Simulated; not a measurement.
# In4La2As4, a composed functional: a self-consistent calculation at fixed positions

Program: an electronic-structure code (development build), plane waves with its own PAW datasets. The cell is a known structure type with other elements put in, then strained and with its atoms displaced. It was generated, and needn't be a real material.

## Input

Lengths are in Å, energies in eV and positions fractional. Keys for the starting density, mixing and convergence are left out.

```yaml
crystal:
  lattice:
    - [2.071948, 3.626221, -0.04604]
    - [-2.163646, 3.679163, 0.046229]
    - [-0.395762, 0.000469, 17.765475]
  atoms:
    - { symbol: In, position: [0.345273, 0.315807, 0.171911] }
    - { symbol: In, position: [0.663815, 0.685728, 0.677756] }
    - { symbol: In, position: [0.34543, 0.353879, 0.326878] }
    - { symbol: In, position: [0.701716, 0.655558, 0.829564] }
    - { symbol: La, position: [0.000903, 0.020182, 0.995046] }
    - { symbol: La, position: [0.998811, 0.012266, 0.500972] }
    - { symbol: As, position: [0.336698, 0.326705, 0.611085] }
    - { symbol: As, position: [0.688323, 0.633581, 0.109184] }
    - { symbol: As, position: [0.350892, 0.339956, 0.889233] }
    - { symbol: As, position: [0.629376, 0.688139, 0.392492] }
kpoints:
  mp_grid: { grid: [5, 5, 1], shift: [0.0, 0.0, 0.5] }
magnetization:
  spin_polarized: false
scf:
  occupations: { method: fermi_dirac }
  lower_state_search: "off"
hamiltonian:
  pseudopotentials: { kind: paw }
  xc: { exchange: slater, correlation: none }
basis:
  ecutwfc: 420
```

## Result

- Free energy: -51946.8821 eV per cell, -5194.6882 eV per atom (its zero depends on the PAW datasets)
- Energy extrapolated to zero smearing: -51946.7704 eV per cell
- Valence electrons: 134
- k-points at the start of the run: 13
- Spin: not polarised

Electrons near each atom are the smooth valence density's integral over a sphere (radii in Å: In 1.40, La 1.40, As 1.40). The spheres may overlap, only waves up to 11 Å⁻¹ are summed, and the values aren't ionic charges.

| Atom | Electrons |
|---|---|
| In 1 | 11.52 |
| In 2 | 11.50 |
| In 3 | 11.51 |
| In 4 | 11.57 |
| La 5 | 8.19 |
| La 6 | 8.19 |
| As 7 | 14.12 |
| As 8 | 14.13 |
| As 9 | 14.20 |
| As 10 | 14.15 |

Long-wave Fourier components of the smooth valence density, as its integral over the cell times exp(-iG·r), in electrons:

| h k l | d, Å | Re | Im |
|---|---|---|---|
| 0 0 1 | 17.753 | 0.52 | 0.87 |
| 0 0 2 | 8.876 | 2.56 | 0.94 |
| 0 0 3 | 5.918 | -0.58 | -0.35 |
| 0 0 4 | 4.438 | -46.0 | 1.72 |
| 0 1 0 | 3.702 | -30.0 | -1.47 |
| 1 1 0 | 3.652 | -27.1 | 0.44 |
| 0 1 1 | 3.652 | -5.55 | -1.33 |
| 1 0 0 | 3.622 | -31.0 | 1.30 |
| 0 1 -1 | 3.597 | -0.87 | -2.97 |
| 1 1 -1 | 3.578 | -0.51 | 3.00 |
| 1 1 1 | 3.576 | 0.18 | -3.00 |
| 1 0 -1 | 3.576 | 5.67 | 0.65 |
| 0 0 5 | 3.550 | -1.61 | -0.12 |
| 1 0 1 | 3.523 | -0.08 | 4.69 |

This state isn't known to be the ground state.
